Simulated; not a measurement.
# Cs2PdCl4, HSE06: a self-consistent calculation at fixed positions

Program: an electronic-structure code (development build), plane waves with its own PAW datasets. The cell matches entry 1532216 of the Crystallography Open Database, at 1.002 times its volume per atom.

## Input

Lengths are in Å, energies in eV and positions fractional. Keys for the starting density, mixing and convergence are left out.

```yaml
crystal:
  lattice:
    - [7.420252, 0.0, 0.0]
    - [0.0, 7.420252, 0.0]
    - [0.0, 0.0, 4.682009]
  atoms:
    - { symbol: Cs, position: [0.0, 0.5, 0.5] }
    - { symbol: Cs, position: [0.5, 0.0, 0.5] }
    - { symbol: Pd, position: [0.0, 0.0, 0.0] }
    - { symbol: Cl, position: [0.221, 0.221, 0.0] }
    - { symbol: Cl, position: [0.779, 0.221, 0.0] }
    - { symbol: Cl, position: [0.779, 0.779, 0.0] }
    - { symbol: Cl, position: [0.221, 0.779, 0.0] }
kpoints:
  mp_grid: { grid: [1, 1, 2], shift: [0, 0, 0] }
magnetization:
  spin_polarized: false
scf:
  occupations: { method: fermi_dirac }
hamiltonian:
  pseudopotentials: { kind: paw }
  xc: hse06
basis:
  ecutwfc: 420
```

## Result

The hybrid ran on the mesh above. Its free energy and density were then corrected to a 3×3×4 mesh, by adding the change that a PBE run showed between the two meshes.

- Free energy: -22657.9856 eV per cell, -3236.8551 eV per atom (its zero depends on the PAW datasets)
- Valence electrons: 64
- k-points at the start of the run: 2
- Spin: not polarised

Electrons near each atom are the smooth valence density's integral over a sphere (radii in Å: Cs 1.40, Pd 1.40, Cl 1.28). The spheres may overlap, only waves up to 11 Å⁻¹ are summed, and the values aren't ionic charges.

| Atom | Electrons |
|---|---|
| Cs 1 | 6.70 |
| Cs 2 | 6.70 |
| Pd 3 | 17.38 |
| Cl 4 | 6.26 |
| Cl 5 | 6.26 |
| Cl 6 | 6.26 |
| Cl 7 | 6.26 |

Long-wave Fourier components of the smooth valence density, as its integral over the cell times exp(-iG·r), in electrons:

| h k l | d, Å | Re | Im |
|---|---|---|---|
| 0 1 0 | 7.420 | 21.2 | 0.00 |
| 1 0 0 | 7.420 | 21.2 | 0.00 |
| 1 1 0 | 5.247 | 3.97 | 0.00 |
| 1 -1 0 | 5.247 | 3.97 | 0.00 |
| 0 0 1 | 4.682 | 25.3 | 0.00 |
| 0 1 1 | 3.960 | 17.1 | 0.00 |
| 0 1 -1 | 3.960 | 17.1 | 0.00 |
| 1 0 1 | 3.960 | 17.1 | 0.00 |
| 1 0 -1 | 3.960 | 17.1 | 0.00 |
| 0 2 0 | 3.710 | 4.91 | 0.00 |
| 2 0 0 | 3.710 | 4.91 | 0.00 |
| 1 1 1 | 3.493 | 21.2 | 0.00 |
| 1 1 -1 | 3.493 | 21.2 | 0.00 |
| 1 -1 1 | 3.493 | 21.2 | 0.00 |

This state isn't known to be the ground state.
